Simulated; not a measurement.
# Ca2C2O6, r2SCAN: a self-consistent calculation at fixed positions

Program: an electronic-structure code (development build), plane waves with its own PAW datasets. The cell matches entry 9016706 of the Crystallography Open Database, at 0.976 times its volume per atom.

## Input

Lengths are in Å, energies in eV and positions fractional. Keys for the starting density, mixing and convergence are left out.

```yaml
crystal:
  lattice:
    - [2.472132, 4.281851, 0.0]
    - [-2.472132, 4.281851, 0.0]
    - [0.0, -2.854567, 5.633468]
  atoms:
    - { symbol: Ca, position: [0.0, 0.0, 0.0] }
    - { symbol: Ca, position: [0.5, 0.5, 0.5] }
    - { symbol: C, position: [0.25, 0.25, 0.75] }
    - { symbol: C, position: [0.75, 0.75, 0.25] }
    - { symbol: O, position: [0.5096, 0.9904, 0.75] }
    - { symbol: O, position: [0.25, 0.5096, 0.75] }
    - { symbol: O, position: [0.9904, 0.25, 0.75] }
    - { symbol: O, position: [0.4904, 0.0096, 0.25] }
    - { symbol: O, position: [0.75, 0.4904, 0.25] }
    - { symbol: O, position: [0.0096, 0.75, 0.25] }
kpoints:
  mp_grid: { grid: [4, 4, 3], shift: [0.5, 0.5, 0.0] }
magnetization:
  spin_polarized: false
scf:
  occupations: { method: fermi_dirac, width: 0.0623 }
  lower_state_search: "off"
hamiltonian:
  pseudopotentials: { kind: paw }
  xc: r2scan
basis:
  ecutwfc: 500
```

## Result

- Free energy: -7566.8879 eV per cell, -756.6888 eV per atom (its zero depends on the PAW datasets)
- Energy extrapolated to zero smearing: -7566.8879 eV per cell
- Valence electrons: 64
- k-points at the start of the run: 16
- Spin: not polarised

Electrons near each atom are the smooth valence density's integral over a sphere (radii in Å: Ca 1.40, C 1.06, O 0.95). The spheres may overlap, only waves up to 11 Å⁻¹ are summed, and the values aren't ionic charges.

| Atom | Electrons |
|---|---|
| Ca 1 | 8.57 |
| Ca 2 | 8.57 |
| C 3 | 5.98 |
| C 4 | 5.98 |
| O 5 | 6.02 |
| O 6 | 6.02 |
| O 7 | 6.02 |
| O 8 | 6.02 |
| O 9 | 6.02 |
| O 10 | 6.02 |

Long-wave Fourier components of the smooth valence density, as its integral over the cell times exp(-iG·r), in electrons:

| h k l | d, Å | Re | Im |
|---|---|---|---|
| 0 1 -1 | 3.820 | -0.49 | 0.00 |
| 1 0 -1 | 3.820 | -0.49 | 0.00 |
| 1 1 0 | 3.820 | -0.49 | 0.00 |
| 0 1 1 | 3.007 | 23.1 | 0.00 |
| 1 0 1 | 3.007 | 23.1 | 0.00 |
| 1 1 -2 | 3.007 | 23.1 | 0.00 |
| 0 0 2 | 2.817 | -19.2 | 0.00 |
| 1 2 -1 | 2.472 | 3.71 | 0.00 |
| 1 -1 0 | 2.472 | 3.71 | 0.00 |
| 2 1 -1 | 2.472 | 3.71 | 0.00 |
| 1 2 0 | 2.264 | -15.1 | 0.00 |
| 1 -1 1 | 2.264 | -15.1 | 0.00 |
| 1 -1 -1 | 2.264 | 15.1 | 0.00 |
| 2 1 0 | 2.264 | 15.1 | 0.00 |

This state isn't known to be the ground state.
